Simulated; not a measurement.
# Ga2Sb2Li2, PBE: a self-consistent calculation at fixed positions

Program: an electronic-structure code (development build), plane waves with its own PAW datasets. The cell is a known structure type with other elements put in, then strained and with its atoms displaced. It was generated, and needn't be a real material.

## Input

Lengths are in Å, energies in eV and positions fractional. Keys for the starting density, mixing and convergence are left out.

```yaml
crystal:
  lattice:
    - [4.375962, -0.050985, 0.048621]
    - [-2.232135, 3.927358, -0.017089]
    - [0.078993, 0.013548, 7.246193]
  atoms:
    - { symbol: Ga, position: [0.325853, 0.684347, 0.058917] }
    - { symbol: Ga, position: [0.676637, 0.323556, 0.560966] }
    - { symbol: Sb, position: [0.325257, 0.66983, 0.447709] }
    - { symbol: Sb, position: [0.672591, 0.355264, 0.940779] }
    - { symbol: Li, position: [0.984312, 0.002763, 0.236004] }
    - { symbol: Li, position: [0.01539, 0.013155, 0.757585] }
kpoints:
  mp_grid: { grid: [5, 5, 3], shift: [0.0, 0.5, 0.0] }
magnetization:
  spin_polarized: false
scf:
  occupations: { method: fermi_dirac, width: 0.0301 }
  lower_state_search: "off"
hamiltonian:
  pseudopotentials: { kind: paw }
  xc: pbe
basis:
  ecutwfc: 420
```

## Result

- Free energy: -20944.9923 eV per cell, -3490.8321 eV per atom (its zero depends on the PAW datasets)
- Energy extrapolated to zero smearing: -20944.9867 eV per cell
- Valence electrons: 62
- k-points at the start of the run: 38
- Spin: not polarised

Electrons near each atom are the smooth valence density's integral over a sphere (radii in Å: Ga 1.40, Sb 1.40, Li 1.40). The spheres may overlap, only waves up to 11 Å⁻¹ are summed, and the values aren't ionic charges.

| Atom | Electrons |
|---|---|
| Ga 1 | 12.08 |
| Ga 2 | 12.10 |
| Sb 3 | 13.21 |
| Sb 4 | 13.22 |
| Li 5 | 2.57 |
| Li 6 | 2.60 |

Long-wave Fourier components of the smooth valence density, as its integral over the cell times exp(-iG·r), in electrons:

| h k l | d, Å | Re | Im |
|---|---|---|---|
| 0 0 1 | 7.245 | 0.22 | 0.71 |
| 0 1 0 | 3.901 | -16.3 | 0.94 |
| 1 -1 0 | 3.854 | -18.8 | -0.89 |
| 1 0 0 | 3.779 | -14.8 | 0.01 |
| 0 0 2 | 3.622 | 26.1 | -0.59 |
| 0 1 1 | 3.441 | 11.8 | 0.06 |
| 0 1 -1 | 3.429 | -12.7 | 1.82 |
| 1 -1 1 | 3.427 | 13.2 | -1.47 |
| 1 0 1 | 3.380 | -11.8 | 0.03 |
| 1 -1 -1 | 3.378 | -10.2 | -2.13 |
| 1 0 -1 | 3.322 | 11.8 | 0.38 |
| 1 -1 2 | 2.663 | -16.2 | 1.79 |
| 0 1 2 | 2.660 | -15.2 | 0.45 |
| 0 1 -2 | 2.649 | -15.1 | 2.20 |

This state isn't known to be the ground state.
